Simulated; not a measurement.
# Cs, PBE: a self-consistent calculation at fixed positions

Program: an electronic-structure code (development build), plane waves with its own PAW datasets. The cell is a known structure type with other elements put in, then strained and with its atoms displaced. It was generated, and needn't be a real material.

## Input

Lengths are in Å, energies in eV and positions fractional. Keys for the starting density, mixing and convergence are left out.

```yaml
crystal:
  lattice:
    - [-2.919387, 3.059118, 2.99988]
    - [2.789087, -3.009755, 2.820217]
    - [2.889632, 2.98, -2.950517]
  atoms:
    - { symbol: Cs, position: [0.993603, 0.00257, 0.004495] }
kpoints:
  mp_grid: { grid: [4, 5, 5], shift: [0.5, 0.5, 0.5] }
magnetization:
  spin_polarized: false
scf:
  occupations: { method: fermi_dirac }
  lower_state_search: "off"
hamiltonian:
  pseudopotentials: { kind: paw }
  xc: pbe
basis:
  ecutwfc: 420
```

## Result

- Free energy: -5670.7671 eV per cell, -5670.7671 eV per atom (its zero depends on the PAW datasets)
- Energy extrapolated to zero smearing: -5670.7463 eV per cell
- Valence electrons: 9
- k-points at the start of the run: 50
- Spin: not polarised

Electrons near each atom are the smooth valence density's integral over a sphere (radii in Å: Cs 1.40). The spheres may overlap, only waves up to 11 Å⁻¹ are summed, and the values aren't ionic charges.

| Atom | Electrons |
|---|---|
| Cs 1 | 6.66 |

Long-wave Fourier components of the smooth valence density, as its integral over the cell times exp(-iG·r), in electrons:

| h k l | d, Å | Re | Im |
|---|---|---|---|
| 1 0 0 | 4.223 | 4.88 | 0.20 |
| 1 0 -1 | 4.156 | 4.80 | 0.33 |
| 1 -1 0 | 4.155 | 4.80 | 0.27 |
| 0 1 -1 | 4.155 | 4.81 | 0.06 |
| 0 0 1 | 4.115 | 4.76 | -0.13 |
| 0 1 0 | 3.972 | 4.58 | -0.07 |
| 1 -1 1 | 3.019 | 3.05 | 0.09 |
| 1 1 -1 | 2.908 | 2.81 | 0.15 |
| 1 -1 -1 | 2.837 | 2.66 | 0.23 |
| 2 -1 0 | 2.465 | 1.79 | 0.17 |
| 2 0 -1 | 2.433 | 1.71 | 0.19 |
| 0 1 -2 | 2.421 | 1.69 | 0.07 |
| 1 0 1 | 2.409 | 1.66 | 0.02 |
| 2 -1 -1 | 2.399 | 1.63 | 0.20 |

This state isn't known to be the ground state.
